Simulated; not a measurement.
# MnNbF6, PBE: a self-consistent calculation at fixed positions

Program: an electronic-structure code (development build), plane waves with its own PAW datasets. The cell is strained, with displaced atoms. It was generated, and needn't be a real material.

## Input

Lengths are in Å, energies in eV and positions fractional. Keys for the starting density, mixing and convergence are left out.

```yaml
crystal:
  lattice:
    - [5.128662, -0.011962, 0.116657]
    - [-2.57469, 4.800221, -0.170326]
    - [0.110883, -3.311424, 4.96225]
  atoms:
    - { symbol: Mn, position: [0.49536, 0.989825, 0.488671] }
    - { symbol: Nb, position: [0.006851, 0.006159, 0.998756] }
    - { symbol: F, position: [0.336365, 0.478521, 0.240051] }
    - { symbol: F, position: [0.759204, 0.104174, 0.244872] }
    - { symbol: F, position: [0.140037, 0.901191, 0.245025] }
    - { symbol: F, position: [0.656936, 0.527048, 0.762241] }
    - { symbol: F, position: [0.245194, 0.897765, 0.757859] }
    - { symbol: F, position: [0.859416, 0.095382, 0.757646] }
kpoints:
  mp_grid: { grid: [4, 5, 4], shift: [0.5, 0.5, 0.5] }
magnetization:
  spin_polarized: false
scf:
  occupations: { method: fermi_dirac }
  lower_state_search: "off"
hamiltonian:
  pseudopotentials: { kind: paw }
  xc: pbe
basis:
  ecutwfc: 420
```

## Result

- Free energy: -13303.7230 eV per cell, -1662.9654 eV per atom (its zero depends on the PAW datasets)
- Energy extrapolated to zero smearing: -13303.6075 eV per cell
- Valence electrons: 70
- k-points at the start of the run: 40
- Spin: not polarised

Electrons near each atom are the smooth valence density's integral over a sphere (radii in Å: Mn 1.40, Nb 1.40, F 0.96). The spheres may overlap, only waves up to 11 Å⁻¹ are summed, and the values aren't ionic charges.

| Atom | Electrons |
|---|---|
| Mn 1 | 14.25 |
| Nb 2 | 11.95 |
| F 3 | 6.74 |
| F 4 | 6.74 |
| F 5 | 6.70 |
| F 6 | 6.72 |
| F 7 | 6.76 |
| F 8 | 6.70 |

Long-wave Fourier components of the smooth valence density, as the integral over the cell of the density times exp(-iG·r), in electrons:

| h k l | d, Å | Re | Im |
|---|---|---|---|
| 0 0 1 | 4.880 | -1.21 | -0.84 |
| 0 1 -1 | 4.617 | -1.01 | -0.42 |
| 1 0 0 | 4.333 | -1.45 | -0.85 |
| 1 -1 0 | 4.251 | -1.21 | 0.74 |
| 1 -1 1 | 3.958 | 27.4 | 0.84 |
| 0 1 0 | 3.925 | 27.6 | 0.70 |
| 1 0 -1 | 3.814 | 27.0 | -0.45 |
| 0 1 -2 | 2.976 | 10.2 | -1.57 |
| 1 0 1 | 2.866 | 9.64 | 0.48 |
| 1 -1 -1 | 2.764 | 10.1 | -1.49 |
| 1 -2 1 | 2.714 | 2.28 | -0.13 |
| 1 1 -1 | 2.707 | 2.05 | -0.26 |
| 2 -1 0 | 2.562 | 2.26 | 0.09 |
| 1 -1 2 | 2.529 | -4.48 | -1.19 |

This state isn't known to be the ground state. Spin polarisation was switched off, and a magnetic state may lie much lower.
